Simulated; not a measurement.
# Cu4Br4, r2SCANh: a self-consistent calculation at fixed positions

Program: an electronic-structure code (development build), plane waves with its own PAW datasets. The cell is strained, with displaced atoms. It was generated, and needn't be a real material.

## Input

Lengths are in Å, energies in eV and positions fractional. Keys for the starting density, mixing and convergence are left out.

```yaml
crystal:
  lattice:
    - [-5.856136, 0.045912, -0.098206]
    - [0.098206, -0.043263, 5.89796]
    - [2.931259, 5.705822, 2.95482]
  atoms:
    - { symbol: Cu, position: [0.045024, 0.897647, 0.060722] }
    - { symbol: Cu, position: [0.490383, 0.510498, 0.981954] }
    - { symbol: Cu, position: [0.643066, 0.859057, 0.400434] }
    - { symbol: Cu, position: [0.235608, 0.253236, 0.461424] }
    - { symbol: Br, position: [0.832396, 0.163188, 0.220543] }
    - { symbol: Br, position: [0.337175, 0.597804, 0.232873] }
    - { symbol: Br, position: [0.670977, 0.841347, 0.778288] }
    - { symbol: Br, position: [0.065624, 0.381643, 0.756472] }
kpoints:
  mp_grid: { grid: [2, 2, 2], shift: [0, 0, 0] }
magnetization:
  spin_polarized: false
scf:
  occupations: { method: fermi_dirac }
hamiltonian:
  pseudopotentials: { kind: paw }
  xc: r2scanh
basis:
  ecutwfc: 500
```

## Result

The hybrid ran on the mesh above. Its free energy and density were then corrected to a 4×4×3 mesh, by adding the change that an r2SCAN run showed between the two meshes.

- Free energy: -37693.5792 eV per cell, -4711.6974 eV per atom (its zero depends on the PAW datasets)
- Valence electrons: 104
- k-points at the start of the run: 8
- Spin: not polarised

Electrons near each atom are the smooth valence density's integral over a sphere (radii in Å: Cu 1.40, Br 1.40). The spheres may overlap, only waves up to 11 Å⁻¹ are summed, and the values aren't ionic charges.

| Atom | Electrons |
|---|---|
| Cu 1 | 18.70 |
| Cu 2 | 18.44 |
| Cu 3 | 18.36 |
| Cu 4 | 18.34 |
| Br 5 | 6.22 |
| Br 6 | 6.56 |
| Br 7 | 6.21 |
| Br 8 | 6.07 |

Long-wave Fourier components of the smooth valence density, as the integral over the cell of the density times exp(-iG·r), in electrons:

| h k l | d, Å | Re | Im |
|---|---|---|---|
| 0 0 1 | 5.749 | 5.27 | -18.7 |
| 0 1 0 | 5.277 | 4.46 | 6.91 |
| 1 0 0 | 5.249 | -7.55 | -6.91 |
| 0 1 1 | 5.215 | -7.13 | 3.82 |
| 1 0 -1 | 5.184 | 5.59 | 0.93 |
| 1 -1 -1 | 4.224 | 1.62 | -17.8 |
| 1 1 0 | 4.086 | -1.21 | 5.50 |
| 1 -1 0 | 3.440 | 41.4 | 19.4 |
| 1 -1 -2 | 3.370 | 60.9 | -21.3 |
| 1 1 1 | 3.332 | 59.8 | 1.92 |
| 1 1 -1 | 3.329 | 51.5 | 9.83 |
| 0 1 -1 | 3.235 | -16.1 | 26.1 |
| 1 0 1 | 3.229 | 5.01 | 0.45 |
| 0 1 2 | 3.192 | -0.86 | -4.17 |

This state isn't known to be the ground state.
